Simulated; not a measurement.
# S7Tb4K2Cu2Se, r2SCAN: a self-consistent calculation at fixed positions

Program: an electronic-structure code (development build), plane waves with its own PAW datasets. The cell is a crystal's, with a point defect. It was generated, and needn't be a real material.

## Input

Lengths are in Å, energies in eV and positions fractional. Keys for the starting density, mixing and convergence are left out.

```yaml
crystal:
  lattice:
    - [4.047603, -0.02126, -0.037655]
    - [2.059764, -6.731523, 0.001362]
    - [0.130108, 0.041239, -13.824112]
  atoms:
    - { symbol: S, position: [0.411302, 0.133649, 0.752383] }
    - { symbol: S, position: [0.569686, 0.857192, 0.250927] }
    - { symbol: Tb, position: [0.377498, 0.255435, 0.939258] }
    - { symbol: Tb, position: [0.643367, 0.743791, 0.430425] }
    - { symbol: Tb, position: [0.618276, 0.73962, 0.0571] }
    - { symbol: Tb, position: [0.379191, 0.2625, 0.554009] }
    - { symbol: K, position: [0.142946, 0.734515, 0.757494] }
    - { symbol: K, position: [0.911999, 0.237139, 0.244464] }
    - { symbol: Cu, position: [0.843441, 0.280437, 0.752225] }
    - { symbol: Cu, position: [0.197668, 0.675723, 0.250918] }
    - { symbol: Se, position: [0.250722, 0.489762, 0.392984] }
    - { symbol: S, position: [0.777028, 0.504744, 0.88158] }
    - { symbol: S, position: [0.738637, 0.503675, 0.600203] }
    - { symbol: S, position: [0.2619, 0.481416, 0.119421] }
    - { symbol: S, position: [0.008141, 0.004311, 0.999976] }
    - { symbol: S, position: [0.022778, 0.000337, 0.498187] }
kpoints:
  mp_grid: { grid: [5, 3, 2], shift: [0.0, 0.0, 0.0] }
magnetization:
  spin_polarized: false
scf:
  occupations: { method: gaussian, width: 0.0168 }
  lower_state_search: standard
hamiltonian:
  pseudopotentials: { kind: paw }
  xc: r2scan
basis:
  ecutwfc: 500
```

## Result

- Free energy: -68000.0724 eV per cell, -4250.0045 eV per atom (its zero depends on the PAW datasets)
- Energy extrapolated to zero smearing: -68000.0724 eV per cell
- Valence electrons: 190
- k-points at the start of the run: 16
- Spin: not polarised

Electrons near each atom are the smooth valence density's integral over a sphere (radii in Å: S 1.32, Tb 1.40, K 1.40, Cu 1.40, Se 1.40). The spheres may overlap, only waves up to 11 Å⁻¹ are summed, and the values aren't ionic charges.

| Atom | Electrons |
|---|---|
| S 1 | 5.49 |
| S 2 | 5.49 |
| Tb 3 | 16.75 |
| Tb 4 | 16.86 |
| Tb 5 | 16.70 |
| Tb 6 | 16.79 |
| K 7 | 7.85 |
| K 8 | 7.85 |
| Cu 9 | 18.71 |
| Cu 10 | 18.84 |
| Se 11 | 15.36 |
| S 12 | 5.46 |
| S 13 | 5.43 |
| S 14 | 5.46 |
| S 15 | 5.41 |
| S 16 | 5.39 |

Long-wave Fourier components of the smooth valence density, as its integral over the cell times exp(-iG·r), in electrons:

| h k l | d, Å | Re | Im |
|---|---|---|---|
| 0 0 1 | 13.822 | -7.29 | -7.72 |
| 0 0 2 | 6.911 | 3.06 | 13.6 |
| 0 1 0 | 6.721 | -28.4 | -2.83 |
| 0 1 -1 | 6.059 | -40.3 | -8.94 |
| 0 1 1 | 6.029 | 56.8 | 9.96 |
| 0 1 -2 | 4.833 | 7.68 | 7.92 |
| 0 1 2 | 4.803 | 5.35 | -9.08 |
| 0 0 3 | 4.607 | 1.10 | -9.30 |
| 1 1 0 | 3.886 | -6.77 | 8.07 |
| 1 0 0 | 3.864 | -14.0 | -12.4 |
| 0 1 -3 | 3.811 | -25.8 | 0.85 |
| 0 1 3 | 3.789 | 21.9 | 9.36 |
| 1 1 1 | 3.757 | 12.2 | -7.13 |
| 1 0 1 | 3.740 | -18.1 | 9.34 |

This state isn't known to be the ground state.
